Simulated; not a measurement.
# HoSb, ωPBEh: a self-consistent calculation at fixed positions

Program: an electronic-structure code (development build), plane waves with its own PAW datasets. The cell is a known structure type with other elements put in, at an estimated volume. It was generated, and needn't be a real material.

## Input

Lengths are in Å, energies in eV and positions fractional. Keys for the starting density, mixing and convergence are left out.

```yaml
crystal:
  lattice:
    - [0.0, 3.075312, 3.075312]
    - [3.075312, 0.0, 3.075312]
    - [3.075312, 3.075312, 0.0]
  atoms:
    - { symbol: Ho, position: [0.0, 0.0, 0.0] }
    - { symbol: Sb, position: [0.5, 0.5, 0.5] }
kpoints:
  mp_grid: { grid: [3, 3, 3], shift: [0, 0, 0] }
magnetization:
  spin_polarized: false
scf:
  occupations: { method: methfessel_paxton, width: 0.102 }
hamiltonian:
  pseudopotentials: { kind: paw }
  xc: wpbeh
basis:
  ecutwfc: 420
```

## Result

The hybrid ran on the mesh above. Its free energy and density were then corrected to a 5×5×5 mesh, by adding the change that a PBE run showed between the two meshes.

- Free energy: -17794.8624 eV per cell, -8897.4312 eV per atom (its zero depends on the PAW datasets)
- Valence electrons: 36
- Spin: not polarised

Electrons near each atom are the smooth valence density's integral over a sphere (radii in Å: Ho 1.40, Sb 1.40). The spheres may overlap, only waves up to 11 Å⁻¹ are summed, and the values aren't ionic charges.

| Atom | Electrons |
|---|---|
| Ho 1 | 18.72 |
| Sb 2 | 13.34 |

Long-wave Fourier components of the smooth valence density, as its integral over the cell times exp(-iG·r), in electrons:

| h k l | d, Å | Re | Im |
|---|---|---|---|
| 0 0 1 | 3.551 | 4.68 | 0.00 |
| 0 1 0 | 3.551 | 4.68 | 0.00 |
| 1 0 0 | 3.551 | 4.68 | 0.00 |
| 1 1 1 | 3.551 | 4.68 | 0.00 |
| 0 1 1 | 3.075 | 22.7 | 0.00 |
| 1 0 1 | 3.075 | 22.7 | 0.00 |
| 1 1 0 | 3.075 | 22.7 | 0.00 |
| 0 1 -1 | 2.175 | 16.7 | 0.00 |
| 1 0 -1 | 2.175 | 16.7 | 0.00 |
| 1 1 2 | 2.175 | 16.7 | 0.00 |
| 1 2 1 | 2.175 | 16.7 | 0.00 |
| 1 -1 0 | 2.175 | 16.7 | 0.00 |
| 2 1 1 | 2.175 | 16.7 | 0.00 |
| 0 1 2 | 1.855 | 3.26 | 0.00 |

A later search on this cell and these settings reached a state 311 meV per atom lower, so the state above isn't the ground state.
